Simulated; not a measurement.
# F6Rb2Cr, r2SCAN +U: a self-consistent calculation at fixed positions

Program: an electronic-structure code (development build), plane waves with its own PAW datasets. The cell is a known structure type with other elements put in, at an estimated volume. It was generated, and needn't be a real material.

## Input

Lengths are in Å, energies in eV and positions fractional. Keys for the starting density, mixing and convergence are left out.

```yaml
crystal:
  lattice:
    - [6.089145, 0.0, 0.0]
    - [-3.044572, 5.273358, 0.0]
    - [0.0, 0.0, 4.764558]
  atoms:
    - { symbol: F, position: [0.167, 0.833, 0.206] }
    - { symbol: F, position: [0.167, 0.334, 0.206] }
    - { symbol: F, position: [0.666, 0.833, 0.206] }
    - { symbol: F, position: [0.833, 0.167, 0.794] }
    - { symbol: F, position: [0.334, 0.167, 0.794] }
    - { symbol: F, position: [0.833, 0.666, 0.794] }
    - { symbol: Rb, position: [0.3333, 0.6667, 0.691] }
    - { symbol: Rb, position: [0.6667, 0.3333, 0.309] }
    - { symbol: Cr, position: [0.0, 0.0, 0.0] }
kpoints:
  mp_grid: { grid: [4, 4, 4], shift: [0.0, 0.0, 0.0] }
magnetization:
  spin_polarized: true
scf:
  occupations: { method: gaussian, width: 0.0146 }
hamiltonian:
  pseudopotentials: { kind: paw }
  xc: r2scan
  hubbard:
    projectors: all-electron-ortho-atomic
    sites: [{ species: Cr, l: d, u_eff: 1.11 }]
    double_counting: amf
basis:
  ecutwfc: 500
```

## Result

- Free energy: -14805.3971 eV per cell, -1645.0441 eV per atom (its zero depends on the PAW datasets)
- Energy extrapolated to zero smearing: -14805.3971 eV per cell
- Valence electrons: 74
- k-points at the start of the run: 36 (the crystal's symmetry wasn't imposed)
- Spin: collinear
- Total spin moment of the cell: about 2.0 μB

Electrons near each atom are the smooth valence density's integral over a sphere (radii in Å: F 0.96, Rb 1.40, Cr 1.40). The spheres may overlap, only waves up to 11 Å⁻¹ are summed, and the values aren't ionic charges. The spin moments are the program's own, from other spheres that don't overlap.

| Atom | Electrons | Spin moment, μB |
|---|---|---|
| F 1 | 6.66 | 0.00 |
| F 2 | 6.66 | 0.00 |
| F 3 | 6.66 | 0.00 |
| F 4 | 6.66 | 0.00 |
| F 5 | 6.66 | 0.00 |
| F 6 | 6.66 | 0.00 |
| Rb 7 | 7.45 | 0.00 |
| Rb 8 | 7.45 | 0.00 |
| Cr 9 | 13.25 | 1.76 |

Eigenvalues of the Hubbard occupation matrices (spin up; spin down):

- Cr 9 3d: 0.26 0.35 0.35 0.97 0.97; 0.13 0.13 0.17 0.29 0.29

Long-wave Fourier components of the smooth valence density, as the integral over the cell of the density times exp(-iG·r), in electrons:

| h k l | d, Å | Re | Im |
|---|---|---|---|
| 0 1 0 | 5.273 | 11.4 | 0.00 |
| 1 0 0 | 5.273 | 11.4 | 0.00 |
| 1 -1 0 | 5.273 | 11.3 | 0.00 |
| 0 0 1 | 4.765 | 17.2 | 0.00 |
| 0 1 1 | 3.535 | 15.1 | 0.00 |
| 0 1 -1 | 3.535 | 11.5 | 0.00 |
| 1 0 1 | 3.535 | 11.5 | 0.00 |
| 1 0 -1 | 3.535 | 15.1 | 0.00 |
| 1 -1 1 | 3.535 | 15.1 | 0.00 |
| 1 -1 -1 | 3.535 | 11.5 | 0.00 |
| 1 1 0 | 3.045 | 6.45 | 0.00 |
| 1 -2 0 | 3.045 | 6.45 | 0.00 |
| 2 -1 0 | 3.045 | 6.45 | 0.00 |
| 0 2 0 | 2.637 | -10.5 | 0.00 |

This state isn't known to be the ground state.
